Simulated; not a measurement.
# Cs4Sb2, r2SCAN: a self-consistent calculation at fixed positions

Program: an electronic-structure code (development build), plane waves with its own PAW datasets. The cell is disordered. It was generated, and needn't be a real material.

## Input

Lengths are in Å, energies in eV and positions fractional. Keys for the starting density, mixing and convergence are left out.

```yaml
crystal:
  lattice:
    - [6.816003, 0.806966, 0.547968]
    - [0.401775, 6.365989, 0.067549]
    - [-1.055773, -0.072381, 6.861135]
  atoms:
    - { symbol: Cs, position: [0.717087, 0.299406, 0.331898] }
    - { symbol: Cs, position: [0.747853, 0.797019, 0.688815] }
    - { symbol: Cs, position: [0.414409, 0.367223, 0.811569] }
    - { symbol: Cs, position: [0.270829, 0.960443, 0.306756] }
    - { symbol: Sb, position: [0.023133, 0.554336, 0.086211] }
    - { symbol: Sb, position: [0.964616, 0.219779, 0.826317] }
kpoints:
  mp_grid: { grid: [3, 3, 3], shift: [0.0, 0.0, 0.0] }
magnetization:
  spin_polarized: false
scf:
  occupations: { method: fermi_dirac }
  lower_state_search: "off"
hamiltonian:
  pseudopotentials: { kind: paw }
  xc: r2scan
basis:
  ecutwfc: 500
```

## Result

- Free energy: -35743.6217 eV per cell, -5957.2703 eV per atom (its zero depends on the PAW datasets)
- Energy extrapolated to zero smearing: -35743.6060 eV per cell
- Valence electrons: 66
- k-points at the start of the run: 14
- Spin: not polarised

Electrons near each atom are the smooth valence density's integral over a sphere (radii in Å: Cs 1.40, Sb 1.40). The spheres may overlap, only waves up to 11 Å⁻¹ are summed, and the values aren't ionic charges.

| Atom | Electrons |
|---|---|
| Cs 1 | 6.70 |
| Cs 2 | 6.71 |
| Cs 3 | 6.72 |
| Cs 4 | 6.68 |
| Sb 5 | 13.13 |
| Sb 6 | 13.16 |

Long-wave Fourier components of the smooth valence density, as its integral over the cell times exp(-iG·r), in electrons:

| h k l | d, Å | Re | Im |
|---|---|---|---|
| 0 0 1 | 6.924 | 12.1 | 5.43 |
| 1 0 0 | 6.755 | 18.4 | 4.34 |
| 0 1 0 | 6.275 | -8.19 | -12.0 |
| 1 1 0 | 5.075 | -3.90 | -4.52 |
| 1 0 -1 | 5.021 | 21.4 | -5.79 |
| 1 0 1 | 4.669 | 8.35 | -2.62 |
| 0 1 1 | 4.658 | -3.20 | -0.64 |
| 0 1 -1 | 4.641 | -19.6 | -5.70 |
| 1 -1 0 | 4.233 | -8.13 | 2.11 |
| 1 1 -1 | 4.198 | -7.90 | 2.06 |
| 1 1 1 | 3.996 | -4.91 | 4.30 |
| 1 -1 -1 | 3.691 | 9.29 | -12.6 |
| 1 -1 1 | 3.537 | -21.3 | 20.4 |
| 0 0 2 | 3.462 | -11.5 | 5.12 |

This state isn't known to be the ground state.
